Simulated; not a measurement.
# Mg2Pd, r2SCAN: a self-consistent calculation at fixed positions

Program: an electronic-structure code (development build), plane waves with its own PAW datasets. The cell is a crystal's, with a point defect. It was generated, and needn't be a real material.

## Input

Lengths are in Å, energies in eV and positions fractional. Keys for the starting density, mixing and convergence are left out.

```yaml
crystal:
  lattice:
    - [3.175759, 0.007732, -3.193556]
    - [0.015474, 3.194871, 0.007742]
    - [3.191971, 0.023216, 3.209768]
  atoms:
    - { symbol: Mg, position: [0.022329, 0.079793, 0.990191] }
    - { symbol: Mg, position: [0.462589, 0.957405, 0.476115] }
    - { symbol: Pd, position: [0.03579, 0.46627, 0.454402] }
kpoints:
  mp_grid: { grid: [4, 6, 4], shift: [0.0, 0.0, 0.5] }
magnetization:
  spin_polarized: false
scf:
  occupations: { method: methfessel_paxton, width: 0.0288 }
  lower_state_search: "off"
hamiltonian:
  pseudopotentials: { kind: paw }
  xc: r2scan
basis:
  ecutwfc: 500
```

## Result

- Free energy: -10839.4191 eV per cell, -3613.1397 eV per atom (its zero depends on the PAW datasets)
- Energy extrapolated to zero smearing: -10839.4191 eV per cell
- Valence electrons: 38
- k-points at the start of the run: 48
- Spin: not polarised

Electrons near each atom are the smooth valence density's integral over a sphere (radii in Å: Mg 1.40, Pd 1.40). The spheres may overlap, only waves up to 11 Å⁻¹ are summed, and the values aren't ionic charges.

| Atom | Electrons |
|---|---|
| Mg 1 | 9.00 |
| Mg 2 | 9.04 |
| Pd 3 | 17.40 |

Long-wave Fourier components of the smooth valence density, as its integral over the cell times exp(-iG·r), in electrons:

| h k l | d, Å | Re | Im |
|---|---|---|---|
| 0 0 1 | 4.527 | -14.2 | -4.96 |
| 1 0 0 | 4.504 | 14.6 | -6.43 |
| 1 0 -1 | 3.202 | 3.72 | 5.22 |
| 0 1 0 | 3.195 | 1.29 | -4.19 |
| 1 0 1 | 3.184 | 1.77 | 1.43 |
| 0 1 1 | 2.623 | 8.88 | -0.58 |
| 1 1 0 | 2.610 | -10.7 | -7.03 |
| 1 -1 0 | 2.602 | -9.55 | 6.91 |
| 0 1 -1 | 2.598 | 9.11 | -5.02 |
| 1 -1 -1 | 2.267 | 18.5 | -5.12 |
| 1 1 1 | 2.266 | 18.5 | 2.73 |
| 0 0 2 | 2.263 | 19.3 | 7.32 |
| 1 1 -1 | 2.256 | 18.8 | -4.45 |
| 2 0 0 | 2.252 | 19.2 | -2.73 |

This state isn't known to be the ground state.
